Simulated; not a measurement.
# Pb2Ti2O6, r2SCAN +U: a self-consistent calculation at fixed positions

Program: an electronic-structure code (development build), plane waves with its own PAW datasets. The cell matches entry 2107528 of the Crystallography Open Database, at 0.976 times its volume per atom.

## Input

Lengths are in Å, energies in eV and positions fractional. Keys for the starting density, mixing and convergence are left out.

```yaml
crystal:
  lattice:
    - [3.91827623, 3.91827623, 0.0]
    - [0.0, 3.91827623, 3.98354281]
    - [3.91827623, 0.0, 3.98354281]
  atoms:
    - { symbol: Pb, position: [0.0, 0.0, 0.0] }
    - { symbol: Pb, position: [0.5, 0.5, 0.5] }
    - { symbol: Ti, position: [0.2385, 0.2615, 0.2615] }
    - { symbol: Ti, position: [0.7385, 0.7615, 0.7615] }
    - { symbol: O, position: [0.4695, 0.0305, 0.0305] }
    - { symbol: O, position: [0.9695, 0.5305, 0.5305] }
    - { symbol: O, position: [0.4685, 0.5315, 0.0315] }
    - { symbol: O, position: [0.9685, 0.0315, 0.5315] }
    - { symbol: O, position: [0.4685, 0.0315, 0.5315] }
    - { symbol: O, position: [0.9685, 0.5315, 0.0315] }
kpoints:
  mp_grid: { grid: [4, 4, 4], shift: [0.0, 0.0, 0.0] }
magnetization:
  spin_polarized: false
scf:
  occupations: { method: methfessel_paxton, width: 0.0222 }
hamiltonian:
  pseudopotentials: { kind: paw }
  xc: r2scan
  hubbard:
    projectors: all-electron-ortho-atomic
    sites: [{ species: Ti, l: d, u_eff: 6.37 }]
basis:
  ecutwfc: 500
```

## Result

- Free energy: -32261.2660 eV per cell, -3226.1266 eV per atom (its zero depends on the PAW datasets)
- Energy extrapolated to zero smearing: -32261.2660 eV per cell
- Valence electrons: 88
- k-points at the start of the run: 13
- Spin: not polarised

Electrons near each atom are the smooth valence density's integral over a sphere (radii in Å: Pb 1.40, Ti 1.40, O 0.95). The spheres may overlap, only waves up to 11 Å⁻¹ are summed, and the values aren't ionic charges.

| Atom | Electrons |
|---|---|
| Pb 1 | 11.81 |
| Pb 2 | 11.81 |
| Ti 3 | 11.79 |
| Ti 4 | 11.79 |
| O 5 | 5.78 |
| O 6 | 5.78 |
| O 7 | 5.78 |
| O 8 | 5.78 |
| O 9 | 5.78 |
| O 10 | 5.78 |

Eigenvalues of the Hubbard occupation matrices (for one spin):

- Ti 3 3d: 0.13 0.14 0.14 0.28 0.29
- Ti 4 3d: 0.13 0.14 0.14 0.28 0.29

Long-wave Fourier components of the smooth valence density, as its integral over the cell times exp(-iG·r), in electrons:

| h k l | d, Å | Re | Im |
|---|---|---|---|
| 0 1 1 | 3.983 | -7.47 | 6.46 |
| 1 0 1 | 3.918 | -8.47 | 0.00 |
| 1 1 0 | 3.918 | -8.47 | 0.00 |
| 1 1 2 | 2.793 | 18.9 | 1.33 |
| 1 -1 0 | 2.793 | 18.9 | -1.33 |
| 1 0 -1 | 2.793 | 18.9 | -1.33 |
| 1 2 1 | 2.793 | 18.9 | 1.33 |
| 0 1 -1 | 2.771 | 18.2 | 0.00 |
| 2 1 1 | 2.771 | 18.2 | 0.00 |
| 0 0 2 | 2.275 | 19.8 | -6.77 |
| 0 2 0 | 2.275 | 19.8 | -6.77 |
| 2 0 0 | 2.275 | 19.8 | 6.77 |
| 2 2 2 | 2.275 | 19.8 | -6.77 |
| 0 2 2 | 1.992 | 30.5 | -15.7 |

This state isn't known to be the ground state.
